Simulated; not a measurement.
# AsF3, r2SCAN: a self-consistent calculation at fixed positions

Program: an electronic-structure code (development build), plane waves with its own PAW datasets. The system is an isolated atom, molecule or cluster in a periodic box.

## Input

Lengths are in Å, energies in eV and positions fractional. Keys for the starting density, mixing and convergence are left out.

```yaml
crystal:
  lattice:
    - [13.035626, 0.0, 0.0]
    - [0.0, 14.373282, 0.0]
    - [0.0, 0.0, 13.843178]
  atoms:
    - { symbol: As, position: [0.465727163, 0.502893199, 0.458307332] }
    - { symbol: F, position: [0.448412593, 0.494890136, 0.577745889] }
    - { symbol: F, position: [0.526346259, 0.406680864, 0.422254111] }
    - { symbol: F, position: [0.551587407, 0.593319136, 0.440904301] }
kpoints:
  mp_grid: { grid: [1, 1, 1], shift: [0.0, 0.0, 0.0] }
magnetization:
  spin_polarized: false
scf:
  occupations: { method: fermi_dirac }
  lower_state_search: "off"
hamiltonian:
  pseudopotentials: { kind: paw }
  xc: r2scan
basis:
  ecutwfc: 500
```

## Result

- Free energy: -7293.2444 eV per cell, -1823.3111 eV per atom (its zero depends on the PAW datasets)
- Energy extrapolated to zero smearing: -7293.2444 eV per cell
- Valence electrons: 36
- k-points at the start of the run: 1
- Spin: not polarised

Electrons near each atom are the smooth valence density's integral over a sphere (radii in Å: As 1.40, F 0.96). The spheres may overlap, only waves up to 11 Å⁻¹ are summed, and the values aren't ionic charges.

| Atom | Electrons |
|---|---|
| As 1 | 15.97 |
| F 2 | 6.81 |
| F 3 | 6.81 |
| F 4 | 6.76 |

Long-wave Fourier components of the smooth valence density, as its integral over the cell times exp(-iG·r), in electrons:

| h k l | d, Å | Re | Im |
|---|---|---|---|
| 0 1 0 | 14.373 | -33.1 | 0.06 |
| 0 0 1 | 13.843 | -32.8 | -6.27 |
| 1 0 0 | 13.036 | -34.1 | -1.89 |
| 0 1 1 | 9.971 | 29.9 | 4.93 |
| 0 1 -1 | 9.971 | 30.3 | -5.45 |
| 1 1 0 | 9.656 | 30.7 | 2.51 |
| 1 -1 0 | 9.656 | 31.9 | 2.33 |
| 1 0 1 | 9.490 | 32.6 | 7.80 |
| 1 0 -1 | 9.490 | 29.5 | -4.28 |
| 1 1 1 | 7.920 | -29.0 | -7.04 |
| 1 1 -1 | 7.920 | -26.9 | 2.79 |
| 1 -1 1 | 7.920 | -30.8 | -7.46 |
| 1 -1 -1 | 7.920 | -27.5 | 2.75 |
| 0 2 0 | 7.187 | 25.4 | -0.10 |

This state isn't known to be the ground state.
